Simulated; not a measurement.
# Pd3RhAl2Ca4, a composed functional: a self-consistent calculation at fixed positions

Program: an electronic-structure code (development build), plane waves with its own PAW datasets. The cell is a crystal's, with a point defect. It was generated, and needn't be a real material.

## Input

Lengths are in Å, energies in eV and positions fractional. Keys for the starting density, mixing and convergence are left out.

```yaml
crystal:
  lattice:
    - [-0.033763, 5.752758, 0.020466]
    - [5.0082, -2.905702, 0.005005]
    - [1.65221, -0.036662, -7.501158]
  atoms:
    - { symbol: Pd, position: [0.255101, 0.237345, 0.988263] }
    - { symbol: Pd, position: [0.001191, 0.757772, 0.493846] }
    - { symbol: Pd, position: [0.713953, 0.73183, 0.999235] }
    - { symbol: Rh, position: [0.012838, 0.25209, 0.488994] }
    - { symbol: Al, position: [0.115873, 0.978753, 0.76518] }
    - { symbol: Al, position: [0.876184, 0.014289, 0.264984] }
    - { symbol: Ca, position: [0.50668, 0.682911, 0.646466] }
    - { symbol: Ca, position: [0.793065, 0.292666, 0.842949] }
    - { symbol: Ca, position: [0.51138, 0.285863, 0.337773] }
    - { symbol: Ca, position: [0.224516, 0.707484, 0.145979] }
kpoints:
  mp_grid: { grid: [4, 4, 3], shift: [0.5, 0.5, 0.0] }
magnetization:
  spin_polarized: false
scf:
  occupations: { method: fermi_dirac }
  lower_state_search: "off"
hamiltonian:
  pseudopotentials: { kind: paw }
  xc: { exchange: { b88: 0.8, rpbe: 0.2 }, correlation: pbe }
basis:
  ecutwfc: 420
```

## Result

- Free energy: -35756.9503 eV per cell, -3575.6950 eV per atom (its zero depends on the PAW datasets)
- Energy extrapolated to zero smearing: -35756.8769 eV per cell
- Valence electrons: 117
- k-points at the start of the run: 24
- Spin: not polarised

Electrons near each atom are the smooth valence density's integral over a sphere (radii in Å: Pd 1.40, Rh 1.40, Al 1.40, Ca 1.40). The spheres may overlap, only waves up to 11 Å⁻¹ are summed, and the values aren't ionic charges.

| Atom | Electrons |
|---|---|
| Pd 1 | 17.41 |
| Pd 2 | 17.40 |
| Pd 3 | 17.35 |
| Rh 4 | 16.31 |
| Al 5 | 2.29 |
| Al 6 | 2.37 |
| Ca 7 | 8.50 |
| Ca 8 | 8.46 |
| Ca 9 | 8.48 |
| Ca 10 | 8.48 |

Long-wave Fourier components of the smooth valence density, as its integral over the cell times exp(-iG·r), in electrons:

| h k l | d, Å | Re | Im |
|---|---|---|---|
| 0 0 1 | 7.506 | 1.21 | -0.57 |
| 1 -1 0 | 4.977 | 23.5 | -0.80 |
| 1 0 0 | 4.934 | 16.0 | -0.89 |
| 0 1 0 | 4.878 | -5.60 | 0.47 |
| 0 1 1 | 4.555 | -0.25 | -1.83 |
| 1 -1 -1 | 4.385 | 24.6 | -1.31 |
| 1 0 1 | 4.329 | -30.3 | -0.71 |
| 1 -1 1 | 3.945 | 8.11 | 3.34 |
| 1 0 -1 | 3.944 | -12.9 | 0.19 |
| 0 0 2 | 3.753 | 41.9 | 4.63 |
| 0 1 -1 | 3.743 | -0.96 | 0.08 |
| 0 1 2 | 3.336 | 25.1 | 4.75 |
| 1 -1 -2 | 3.176 | 16.8 | -0.73 |
| 1 0 2 | 3.144 | 13.3 | 1.44 |

This state isn't known to be the ground state.
